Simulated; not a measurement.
# YbS2Fe, r2SCAN +U: a self-consistent calculation at fixed positions

Program: an electronic-structure code (development build), plane waves with its own PAW datasets. The cell is a known structure type with other elements put in, at an estimated volume. It was generated, and needn't be a real material.

## Input

Lengths are in Å, energies in eV and positions fractional. Keys for the starting density, mixing and convergence are left out.

```yaml
crystal:
  lattice:
    - [1.79366989, 3.10672171, 0.0]
    - [-1.79366989, 3.10672171, 0.0]
    - [0.0, -2.07114747, 6.8064454]
  atoms:
    - { symbol: Yb, position: [0.5, 0.5, 0.5] }
    - { symbol: S, position: [0.2308, 0.2308, 0.6924] }
    - { symbol: S, position: [0.7692, 0.7692, 0.3076] }
    - { symbol: Fe, position: [0.0, 0.0, 0.0] }
kpoints:
  mp_grid: { grid: [6, 6, 3], shift: [0.0, 0.0, 0.0] }
magnetization:
  spin_polarized: true
scf:
  occupations: { method: fermi_dirac }
hamiltonian:
  pseudopotentials: { kind: paw }
  xc: r2scan
  hubbard:
    projectors: all-electron-ortho-atomic
    sites:
      - { species: Fe, l: d, u_eff: 6.06 }
      - { species: Yb, l: f, u_eff: 2.09 }
basis:
  ecutwfc: 500
```

## Result

- Free energy: -20104.5446 eV per cell, -5026.1362 eV per atom (its zero depends on the PAW datasets)
- Energy extrapolated to zero smearing: -20104.5329 eV per cell
- Valence electrons: 52
- k-points at the start of the run: 56 (the crystal's symmetry wasn't imposed)
- Spin: collinear
- Total spin moment of the cell: about 4.0 μB

Electrons near each atom are the smooth valence density's integral over a sphere (radii in Å: Yb 1.40, S 1.32, Fe 1.40). The spheres may overlap, only waves up to 11 Å⁻¹ are summed, and the values aren't ionic charges. The spin moments are the program's own, from other spheres that don't overlap.

| Atom | Electrons | Spin moment, μB |
|---|---|---|
| Yb 1 | 22.50 | 0.85 |
| S 2 | 5.65 | 0.03 |
| S 3 | 5.65 | 0.03 |
| Fe 4 | 14.87 | 2.97 |

Long-wave Fourier components of the smooth valence density, as its integral over the cell times exp(-iG·r), in electrons:

| h k l | d, Å | Re | Im |
|---|---|---|---|
| 0 0 1 | 6.806 | -10.8 | 0.00 |
| 0 0 2 | 3.403 | 24.9 | 0.00 |
| 0 1 0 | 3.071 | -4.23 | 0.00 |
| 1 0 0 | 3.071 | -4.24 | 0.00 |
| 1 1 -1 | 3.071 | -4.24 | 0.00 |
| 0 1 -1 | 2.972 | 22.5 | 0.00 |
| 1 0 -1 | 2.972 | 22.5 | 0.00 |
| 1 1 0 | 2.972 | 22.5 | 0.00 |
| 0 1 1 | 2.654 | 29.5 | 0.00 |
| 1 0 1 | 2.654 | 29.5 | 0.00 |
| 1 1 -2 | 2.654 | 29.5 | 0.00 |
| 0 1 -2 | 2.473 | -2.02 | 0.00 |
| 1 0 -2 | 2.473 | -2.00 | 0.00 |
| 1 1 1 | 2.473 | -2.02 | 0.00 |

This state isn't known to be the ground state.
